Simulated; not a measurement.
# Pb2Ag4Br2, r2SCAN: a self-consistent calculation at fixed positions

Program: an electronic-structure code (development build), plane waves with its own PAW datasets. The cell is a known structure type with other elements put in, then strained and with its atoms displaced. It was generated, and needn't be a real material.

## Input

Lengths are in Å, energies in eV and positions fractional. Keys for the starting density, mixing and convergence are left out.

```yaml
crystal:
  lattice:
    - [4.183726, 0.017842, 0.01222]
    - [0.017842, 4.27251, 0.01035]
    - [0.033979, 0.02878, 11.766039]
  atoms:
    - { symbol: Pb, position: [0.269324, 0.264746, 0.894496] }
    - { symbol: Pb, position: [0.73393, 0.772994, 0.113766] }
    - { symbol: Ag, position: [0.237555, 0.254251, 0.343131] }
    - { symbol: Ag, position: [0.765647, 0.745709, 0.654385] }
    - { symbol: Br, position: [0.223332, 0.234108, 0.58877] }
    - { symbol: Br, position: [0.752463, 0.742441, 0.415902] }
    - { symbol: Ag, position: [0.765099, 0.248537, 0.994773] }
    - { symbol: Ag, position: [0.245483, 0.751393, 0.995112] }
kpoints:
  mp_grid: { grid: [4, 4, 2], shift: [0.5, 0.5, 0.5] }
magnetization:
  spin_polarized: false
scf:
  occupations: { method: fermi_dirac, width: 0.1156 }
  lower_state_search: "off"
hamiltonian:
  pseudopotentials: { kind: paw }
  xc: r2scan
basis:
  ecutwfc: 500
```

## Result

- Free energy: -59838.2561 eV per cell, -7479.7820 eV per atom (its zero depends on the PAW datasets)
- Energy extrapolated to zero smearing: -59838.1918 eV per cell
- Valence electrons: 118
- k-points at the start of the run: 16
- Spin: not polarised

Electrons near each atom are the smooth valence density's integral over a sphere (radii in Å: Pb 1.40, Ag 1.40, Br 1.40). The spheres may overlap, only waves up to 11 Å⁻¹ are summed, and the values aren't ionic charges.

| Atom | Electrons |
|---|---|
| Pb 1 | 12.54 |
| Pb 2 | 12.34 |
| Ag 3 | 17.74 |
| Ag 4 | 17.77 |
| Br 5 | 6.04 |
| Br 6 | 6.04 |
| Ag 7 | 18.69 |
| Ag 8 | 18.67 |

Long-wave Fourier components of the smooth valence density, as its integral over the cell times exp(-iG·r), in electrons:

| h k l | d, Å | Re | Im |
|---|---|---|---|
| 0 0 1 | 11.766 | 25.4 | 0.65 |
| 0 0 2 | 5.883 | 30.8 | 1.55 |
| 0 1 0 | 4.272 | 0.20 | -0.04 |
| 1 0 0 | 4.184 | 3.19 | 0.00 |
| 0 1 1 | 4.022 | -7.25 | -1.73 |
| 0 1 -1 | 4.010 | 9.00 | 0.47 |
| 1 0 1 | 3.949 | -10.1 | -0.09 |
| 1 0 -1 | 3.935 | 6.24 | -1.20 |
| 0 0 3 | 3.922 | 49.8 | 4.16 |
| 0 1 2 | 3.465 | 36.5 | -2.72 |
| 0 1 -2 | 3.449 | -35.3 | 2.14 |
| 1 0 2 | 3.419 | 36.2 | -1.11 |
| 1 0 -2 | 3.400 | -34.8 | 0.49 |
| 1 1 0 | 3.002 | -20.4 | 0.50 |

This state isn't known to be the ground state.
